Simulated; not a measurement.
# Ir6Sn5Si2, r2SCAN: a self-consistent calculation at fixed positions

Program: an electronic-structure code (development build), plane waves with its own PAW datasets. The cell is a known structure type with other elements put in, at an estimated volume. It was generated, and needn't be a real material.

## Input

Lengths are in Å, energies in eV and positions fractional. Keys for the starting density, mixing and convergence are left out.

```yaml
crystal:
  lattice:
    - [6.767687, 0.0, 0.0]
    - [-3.383844, 5.860991, 0.0]
    - [0.0, 0.0, 5.742937]
  atoms:
    - { symbol: Ir, position: [0.2551, 0.0, 0.2545] }
    - { symbol: Ir, position: [0.7449, 0.7449, 0.7455] }
    - { symbol: Ir, position: [0.0, 0.2551, 0.2545] }
    - { symbol: Ir, position: [0.2551, 0.0, 0.7455] }
    - { symbol: Ir, position: [0.7449, 0.7449, 0.2545] }
    - { symbol: Ir, position: [0.0, 0.2551, 0.7455] }
    - { symbol: Sn, position: [0.3333, 0.6667, 0.5] }
    - { symbol: Sn, position: [0.6667, 0.3333, 0.5] }
    - { symbol: Sn, position: [0.0, 0.5968, 0.0] }
    - { symbol: Sn, position: [0.5968, 0.0, 0.0] }
    - { symbol: Sn, position: [0.4032, 0.4032, 0.0] }
    - { symbol: Si, position: [0.0, 0.0, 0.0] }
    - { symbol: Si, position: [0.0, 0.0, 0.5] }
kpoints:
  mp_grid: { grid: [3, 3, 3], shift: [0.0, 0.0, 0.5] }
magnetization:
  spin_polarized: false
scf:
  occupations: { method: fermi_dirac }
  lower_state_search: "off"
hamiltonian:
  pseudopotentials: { kind: paw }
  xc: r2scan
basis:
  ecutwfc: 500
```

## Result

- Free energy: -103165.7332 eV per cell, -7935.8256 eV per atom (its zero depends on the PAW datasets)
- Energy extrapolated to zero smearing: -103165.6174 eV per cell
- Valence electrons: 180
- k-points at the start of the run: 8
- Spin: not polarised

Electrons near each atom are the smooth valence density's integral over a sphere (radii in Å: Ir 1.40, Sn 1.40, Si 1.40). The spheres may overlap, only waves up to 11 Å⁻¹ are summed, and the values aren't ionic charges.

| Atom | Electrons |
|---|---|
| Ir 1 | 16.39 |
| Ir 2 | 16.39 |
| Ir 3 | 16.39 |
| Ir 4 | 16.39 |
| Ir 5 | 16.39 |
| Ir 6 | 16.39 |
| Sn 7 | 12.17 |
| Sn 8 | 12.17 |
| Sn 9 | 12.35 |
| Sn 10 | 12.35 |
| Sn 11 | 12.35 |
| Si 12 | 5.44 |
| Si 13 | 5.48 |

Long-wave Fourier components of the smooth valence density, as its integral over the cell times exp(-iG·r), in electrons:

| h k l | d, Å | Re | Im |
|---|---|---|---|
| 1 0 0 | 5.861 | 13.8 | 0.00 |
| 0 1 0 | 5.861 | 13.8 | 0.00 |
| 1 -1 0 | 5.861 | 13.8 | 0.00 |
| 0 0 1 | 5.743 | 9.12 | 0.00 |
| 1 0 1 | 4.102 | 3.00 | 0.00 |
| 1 0 -1 | 4.102 | 3.00 | 0.00 |
| 0 1 1 | 4.102 | 3.00 | 0.00 |
| 0 1 -1 | 4.102 | 3.00 | 0.00 |
| 1 -1 1 | 4.102 | 3.01 | 0.00 |
| 1 -1 -1 | 4.102 | 3.01 | 0.00 |
| 1 1 0 | 3.384 | -14.4 | -27.2 |
| 2 -1 0 | 3.384 | -14.4 | 27.2 |
| 1 -2 0 | 3.384 | -14.4 | -27.2 |
| 2 0 0 | 2.930 | -11.9 | 0.00 |

This state isn't known to be the ground state.
